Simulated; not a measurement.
# Ag2Hg2As2S6, r2SCAN: a self-consistent calculation at fixed positions

Program: an electronic-structure code (development build), plane waves with its own PAW datasets. The cell is a slab in vacuum. It was generated, and needn't be a real material.

## Input

Lengths are in Å, energies in eV and positions fractional. Keys for the starting density, mixing and convergence are left out.

```yaml
crystal:
  lattice:
    - [6.71557, 0.0, 0.0]
    - [3.318224, -7.079785, 0.0]
    - [0.0, 0.0, 21.66724942]
  atoms:
    - { symbol: Ag, position: [0.448076, 0.744817, 0.60770286] }
    - { symbol: Ag, position: [0.423191, 0.245652, 0.571679] }
    - { symbol: Hg, position: [0.957604, 0.204906, 0.49668972] }
    - { symbol: Hg, position: [0.462752, 0.706571, 0.42790722] }
    - { symbol: As, position: [0.946617, 0.720589, 0.51380648] }
    - { symbol: As, position: [0.451362, 0.201538, 0.40166916] }
    - { symbol: S, position: [0.845064, 0.593815, 0.59163326] }
    - { symbol: S, position: [0.850389, 0.086816, 0.58366647] }
    - { symbol: S, position: [0.415679, 0.018602, 0.46957166] }
    - { symbol: S, position: [0.875529, 0.540507, 0.44171452] }
    - { symbol: S, position: [0.33672, 0.548737, 0.53157383] }
    - { symbol: S, position: [0.807124, 0.070198, 0.39229714] }
kpoints:
  mp_grid: { grid: [3, 3, 1], shift: [0.5, 0.5, 0.0] }
magnetization:
  spin_polarized: false
scf:
  occupations: { method: fermi_dirac }
  lower_state_search: "off"
hamiltonian:
  pseudopotentials: { kind: paw }
  xc: r2scan
efield:
  axis: 3
  dipole_correction: true
basis:
  ecutwfc: 500
```

## Result

- Free energy: -58024.4882 eV per cell, -4835.3740 eV per atom (its zero depends on the PAW datasets)
- Energy extrapolated to zero smearing: -58024.4045 eV per cell
- Valence electrons: 144
- k-points at the start of the run: 5
- Spin: not polarised

Electrons near each atom are the smooth valence density's integral over a sphere (radii in Å: Ag 1.40, Hg 1.40, As 1.40, S 1.32). The spheres may overlap, only waves up to 11 Å⁻¹ are summed, and the values aren't ionic charges.

| Atom | Electrons |
|---|---|
| Ag 1 | 17.90 |
| Ag 2 | 17.96 |
| Hg 3 | 18.54 |
| Hg 4 | 18.50 |
| As 5 | 14.05 |
| As 6 | 14.12 |
| S 7 | 5.33 |
| S 8 | 5.20 |
| S 9 | 5.42 |
| S 10 | 5.29 |
| S 11 | 5.30 |
| S 12 | 5.24 |

Long-wave Fourier components of the smooth valence density, as its integral over the cell times exp(-iG·r), in electrons:

| h k l | d, Å | Re | Im |
|---|---|---|---|
| 0 0 1 | 21.667 | -128 | 4.02 |
| 0 0 2 | 10.834 | 86.1 | -6.15 |
| 0 0 3 | 7.222 | -35.4 | 5.49 |
| 0 1 0 | 7.080 | 1.63 | 0.59 |
| 0 1 1 | 6.730 | -7.17 | -3.32 |
| 0 1 -1 | 6.730 | 5.46 | 4.47 |
| 1 0 0 | 6.081 | -26.8 | -2.46 |
| 1 1 0 | 6.055 | -0.35 | -6.54 |
| 0 1 2 | 5.926 | 6.30 | 2.29 |
| 0 1 -2 | 5.926 | -8.06 | -9.07 |
| 1 0 1 | 5.855 | 21.8 | 1.74 |
| 1 0 -1 | 5.855 | 16.5 | 1.94 |
| 1 1 1 | 5.831 | 2.68 | 6.34 |
| 1 1 -1 | 5.831 | -1.45 | 4.86 |

This state isn't known to be the ground state.
